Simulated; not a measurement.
# CdO6N3TlCl3CsPb, a composed functional: a self-consistent calculation at fixed positions

Program: an electronic-structure code (development build), plane waves with its own PAW datasets. The cell is a stack of two films. It was generated, and needn't be a real material.

## Input

Lengths are in Å, energies in eV and positions fractional. Keys for the starting density, mixing and convergence are left out.

```yaml
crystal:
  lattice:
    - [5.494601, 0.001932, -0.00175]
    - [-0.018241, 5.500574, -0.009518]
    - [-0.003848, -0.020944, 12.102328]
  atoms:
    - { symbol: Cd, position: [0.214901, 0.021921, 0.279938] }
    - { symbol: O, position: [0.423655, 0.127427, 0.096402] }
    - { symbol: O, position: [0.797825, 0.235084, 0.318928] }
    - { symbol: O, position: [0.293616, 0.593034, 0.363978] }
    - { symbol: O, position: [0.04212, 0.124592, 0.112549] }
    - { symbol: O, position: [0.822587, 0.839688, 0.325561] }
    - { symbol: O, position: [0.334577, 0.620631, 0.198009] }
    - { symbol: "N", position: [0.199835, 0.056794, 0.068337] }
    - { symbol: "N", position: [0.69988, 0.002165, 0.294267] }
    - { symbol: "N", position: [0.257136, 0.522339, 0.268676] }
    - { symbol: Tl, position: [0.740894, 0.568153, 0.081183] }
    - { symbol: Cl, position: [0.899772, 0.62562, 0.599303] }
    - { symbol: Cl, position: [0.87942, 0.124141, 0.838286] }
    - { symbol: Cl, position: [0.394453, 0.120436, 0.592978] }
    - { symbol: Cs, position: [0.402093, 0.618173, 0.830473] }
    - { symbol: Pb, position: [0.89023, 0.152396, 0.59418] }
kpoints:
  mp_grid: { grid: [4, 3, 2], shift: [0.5, 0.5, 0.5] }
magnetization:
  spin_polarized: false
scf:
  occupations: { method: fermi_dirac }
  lower_state_search: "off"
hamiltonian:
  pseudopotentials: { kind: paw }
  xc: { exchange: rpw86, correlation: pbe }
basis:
  ecutwfc: 420
```

## Result

- Free energy: -45426.2345 eV per cell, -2839.1397 eV per atom (its zero depends on the PAW datasets)
- Energy extrapolated to zero smearing: -45426.2329 eV per cell
- Valence electrons: 128
- k-points at the start of the run: 12
- Spin: not polarised

Electrons near each atom are the smooth valence density's integral over a sphere (radii in Å: Cd 1.40, O 0.95, N 1.02, Tl 1.40, Cl 1.28, Cs 1.40, Pb 1.40). The spheres may overlap, only waves up to 11 Å⁻¹ are summed, and the values aren't ionic charges.

| Atom | Electrons |
|---|---|
| Cd 1 | 18.50 |
| O 2 | 5.80 |
| O 3 | 5.63 |
| O 4 | 5.96 |
| O 5 | 6.37 |
| O 6 | 6.06 |
| O 7 | 6.35 |
| N 8 | 6.52 |
| N 9 | 5.81 |
| N 10 | 6.77 |
| Tl 11 | 11.06 |
| Cl 12 | 6.22 |
| Cl 13 | 6.15 |
| Cl 14 | 6.21 |
| Cs 15 | 6.64 |
| Pb 16 | 11.83 |

Long-wave Fourier components of the smooth valence density, as its integral over the cell times exp(-iG·r), in electrons:

| h k l | d, Å | Re | Im |
|---|---|---|---|
| 0 0 1 | 12.102 | -2.88 | -36.2 |
| 0 0 2 | 6.051 | -22.7 | -13.3 |
| 0 1 0 | 5.501 | 20.5 | -9.87 |
| 1 0 0 | 5.495 | 10.9 | -7.31 |
| 0 1 -1 | 5.014 | -11.2 | 13.9 |
| 1 0 -1 | 5.004 | 10.8 | -4.25 |
| 1 0 1 | 5.002 | -27.4 | -1.69 |
| 0 1 1 | 5.001 | -2.52 | -8.01 |
| 0 1 -2 | 4.077 | 1.14 | -4.45 |
| 1 0 -2 | 4.069 | -4.97 | 20.5 |
| 1 0 2 | 4.066 | 6.07 | 12.1 |
| 0 1 2 | 4.063 | -20.7 | -4.85 |
| 0 0 3 | 4.034 | 14.7 | 18.7 |
| 1 -1 0 | 3.893 | 9.48 | 0.89 |

This state isn't known to be the ground state.
